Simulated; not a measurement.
# Na2Te2Rh, r2SCAN: a self-consistent calculation at fixed positions

Program: an electronic-structure code (development build), plane waves with its own PAW datasets. The cell is a known structure type with other elements put in, at an estimated volume. It was generated, and needn't be a real material.

## Input

Lengths are in Å, energies in eV and positions fractional. Keys for the starting density, mixing and convergence are left out.

```yaml
crystal:
  lattice:
    - [0.0, 3.700501, 0.0]
    - [5.439819, 0.0, 0.0]
    - [2.71991, 1.85025, -5.687785]
  atoms:
    - { symbol: Na, position: [0.32, 0.32, 0.36] }
    - { symbol: Na, position: [0.68, 0.68, 0.64] }
    - { symbol: Te, position: [0.36, 0.86, 0.28] }
    - { symbol: Te, position: [0.64, 0.14, 0.72] }
    - { symbol: Rh, position: [0.0, 0.0, 0.0] }
kpoints:
  mp_grid: { grid: [5, 4, 3], shift: [0.0, 0.0, 0.0] }
magnetization:
  spin_polarized: false
scf:
  occupations: { method: methfessel_paxton, width: 0.0117 }
  lower_state_search: "off"
hamiltonian:
  pseudopotentials: { kind: paw }
  xc: r2scan
basis:
  ecutwfc: 500
```

## Result

- Free energy: -23383.0312 eV per cell, -4676.6062 eV per atom (its zero depends on the PAW datasets)
- Energy extrapolated to zero smearing: -23383.0311 eV per cell
- Valence electrons: 67
- k-points at the start of the run: 31
- Spin: not polarised

Electrons near each atom are the smooth valence density's integral over a sphere (radii in Å: Na 1.40, Te 1.40, Rh 1.40). The spheres may overlap, only waves up to 11 Å⁻¹ are summed, and the values aren't ionic charges.

| Atom | Electrons |
|---|---|
| Na 1 | 8.50 |
| Na 2 | 8.50 |
| Te 3 | 14.51 |
| Te 4 | 14.51 |
| Rh 5 | 16.73 |

Long-wave Fourier components of the smooth valence density, as its integral over the cell times exp(-iG·r), in electrons:

| h k l | d, Å | Re | Im |
|---|---|---|---|
| 0 0 1 | 5.688 | -0.51 | 0.00 |
| 0 1 0 | 4.908 | 24.0 | 0.00 |
| 0 1 1 | 4.908 | 24.0 | 0.00 |
| 1 0 0 | 3.519 | -7.45 | 0.00 |
| 1 0 1 | 3.519 | -7.44 | 0.00 |
| 0 1 2 | 3.111 | 7.04 | 0.00 |
| 0 1 -1 | 3.111 | 7.06 | 0.00 |
| 1 1 1 | 3.060 | 5.11 | 0.00 |
| 1 -1 0 | 3.060 | 5.12 | 0.00 |
| 0 0 2 | 2.844 | -8.73 | 0.00 |
| 0 2 1 | 2.720 | 39.5 | 0.00 |
| 1 1 0 | 2.695 | 4.91 | 0.00 |
| 1 1 2 | 2.695 | 4.91 | 0.00 |
| 1 -1 1 | 2.695 | 4.91 | 0.00 |

This state isn't known to be the ground state.
